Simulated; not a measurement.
# W4Hf2, PBEsol with spin-orbit coupling: a self-consistent calculation at fixed positions

Program: an electronic-structure code (development build), plane waves with its own PAW datasets. The cell is strained, with displaced atoms. It was generated, and needn't be a real material.

## Input

Lengths are in Å, energies in eV and positions fractional. Keys for the starting density, mixing and convergence are left out.

```yaml
crystal:
  lattice:
    - [-0.017836, 3.782441, 3.79104]
    - [3.75075, -0.01978, 3.792984]
    - [3.750777, 3.784413, -0.019808]
  atoms:
    - { symbol: W, position: [0.621949, 0.641719, 0.629942], spin: 1, spin_axis: [0.70394, 0.71025, -0.00372] }
    - { symbol: W, position: [0.136228, 0.634809, 0.595424], spin: 1, spin_axis: [0.70394, 0.71025, -0.00372] }
    - { symbol: W, position: [0.635, 0.602614, 0.123903], spin: 1, spin_axis: [0.70394, 0.71025, -0.00372] }
    - { symbol: W, position: [0.605794, 0.115624, 0.612867], spin: 1, spin_axis: [0.70394, 0.71025, -0.00372] }
    - { symbol: Hf, position: [0.979876, 0.999379, 0.012215] }
    - { symbol: Hf, position: [0.256686, 0.254791, 0.235288] }
kpoints:
  mp_grid: { grid: [4, 4, 4], shift: [0.5, 0.5, 0.0] }
magnetization:
  noncollinear: true
  spin_orbit: true
scf:
  occupations: { method: fermi_dirac }
hamiltonian:
  pseudopotentials: { kind: paw_fr }
  xc: pbesol
basis:
  ecutwfc: 420
```

## Result

- Free energy: -72355.6239 eV per cell, -12059.2706 eV per atom (its zero depends on the PAW datasets)
- Energy extrapolated to zero smearing: -72355.5698 eV per cell
- Valence electrons: 108
- k-points at the start of the run: 64
- Spin: spinor wavefunctions, with every site's spin moment under 0.01 μB

Electrons near each atom are the smooth valence density's integral over a sphere (radii in Å: W 1.40, Hf 1.40). The spheres may overlap, only waves up to 11 Å⁻¹ are summed, and the values aren't ionic charges.

| Atom | Electrons |
|---|---|
| W 1 | 12.81 |
| W 2 | 12.71 |
| W 3 | 12.75 |
| W 4 | 12.79 |
| Hf 5 | 23.96 |
| Hf 6 | 23.95 |

Long-wave Fourier components of the smooth valence density, as its integral over the cell times exp(-iG·r), in electrons:

| h k l | d, Å | Re | Im |
|---|---|---|---|
| 0 1 0 | 4.379 | 6.81 | -6.12 |
| 0 0 1 | 4.379 | 7.14 | -10.0 |
| 1 0 0 | 4.376 | 4.64 | -5.14 |
| 1 1 1 | 4.348 | 10.2 | 4.40 |
| 1 1 0 | 3.802 | -0.63 | 3.85 |
| 1 0 1 | 3.793 | 1.16 | 0.08 |
| 0 1 1 | 3.760 | -2.74 | -2.70 |
| 0 1 -1 | 2.693 | 31.8 | -3.47 |
| 1 0 -1 | 2.680 | 31.8 | 3.73 |
| 2 1 1 | 2.678 | 31.3 | 5.79 |
| 1 -1 0 | 2.677 | 31.7 | 0.99 |
| 1 2 1 | 2.667 | 32.2 | 1.60 |
| 1 1 2 | 2.664 | 31.3 | 5.39 |
| 1 1 -1 | 2.295 | 18.0 | -18.0 |

This state isn't known to be the ground state.
